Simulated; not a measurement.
# Mn2Sn2Sr2, a composed functional: a self-consistent calculation at fixed positions

Program: an electronic-structure code (development build), plane waves with its own PAW datasets. The cell is strained, with displaced atoms. It was generated, and needn't be a real material.

## Input

Lengths are in Å, energies in eV and positions fractional. Keys for the starting density, mixing and convergence are left out.

```yaml
crystal:
  lattice:
    - [4.648278, -0.03581, -0.043867]
    - [-0.03581, 4.705702, 0.025537]
    - [-0.072906, 0.042441, 7.977418]
  atoms:
    - { symbol: Mn, position: [0.97418, 0.99835, 0.993162] }
    - { symbol: Mn, position: [0.439135, 0.510683, 0.008677] }
    - { symbol: Sn, position: [0.008442, 0.498801, 0.678635] }
    - { symbol: Sn, position: [0.478738, 0.00401, 0.315947] }
    - { symbol: Sr, position: [0.013337, 0.509748, 0.201453] }
    - { symbol: Sr, position: [0.480453, 0.002063, 0.801424] }
kpoints:
  mp_grid: { grid: [4, 4, 3], shift: [0.5, 0.5, 0.5] }
magnetization:
  spin_polarized: false
scf:
  occupations: { method: cold, width: 0.0159 }
  lower_state_search: "off"
hamiltonian:
  pseudopotentials: { kind: paw }
  xc: { exchange: r2scan, correlation: pbesol }
basis:
  ecutwfc: 500
```

## Result

- Free energy: -27026.2777 eV per cell, -4504.3796 eV per atom (its zero depends on the PAW datasets)
- Energy extrapolated to zero smearing: -27026.2775 eV per cell
- Valence electrons: 78
- k-points at the start of the run: 24
- Spin: not polarised

Electrons near each atom are the smooth valence density's integral over a sphere (radii in Å: Mn 1.40, Sn 1.40, Sr 1.40). The spheres may overlap, only waves up to 11 Å⁻¹ are summed, and the values aren't ionic charges.

| Atom | Electrons |
|---|---|
| Mn 1 | 14.14 |
| Mn 2 | 14.18 |
| Sn 3 | 12.08 |
| Sn 4 | 12.08 |
| Sr 5 | 8.21 |
| Sr 6 | 8.19 |

Long-wave Fourier components of the smooth valence density, as its integral over the cell times exp(-iG·r), in electrons:

| h k l | d, Å | Re | Im |
|---|---|---|---|
| 0 0 1 | 7.976 | 23.0 | -0.39 |
| 0 1 0 | 4.705 | 0.02 | 0.94 |
| 1 0 0 | 4.647 | 0.87 | -6.18 |
| 0 1 1 | 4.071 | 0.77 | -4.35 |
| 1 0 -1 | 4.048 | 1.11 | -10.0 |
| 0 1 -1 | 4.034 | 0.15 | 6.62 |
| 0 0 2 | 3.988 | 1.05 | -0.51 |
| 1 0 1 | 3.984 | -0.55 | 5.48 |
| 1 -1 0 | 3.332 | -6.90 | 4.96 |
| 1 1 0 | 3.282 | -6.25 | 4.85 |
| 1 -1 -1 | 3.097 | 24.7 | 6.29 |
| 0 1 2 | 3.058 | 0.07 | 20.9 |
| 1 0 -2 | 3.054 | 0.85 | 15.6 |
| 1 -1 1 | 3.052 | 23.0 | 6.29 |

This state isn't known to be the ground state.
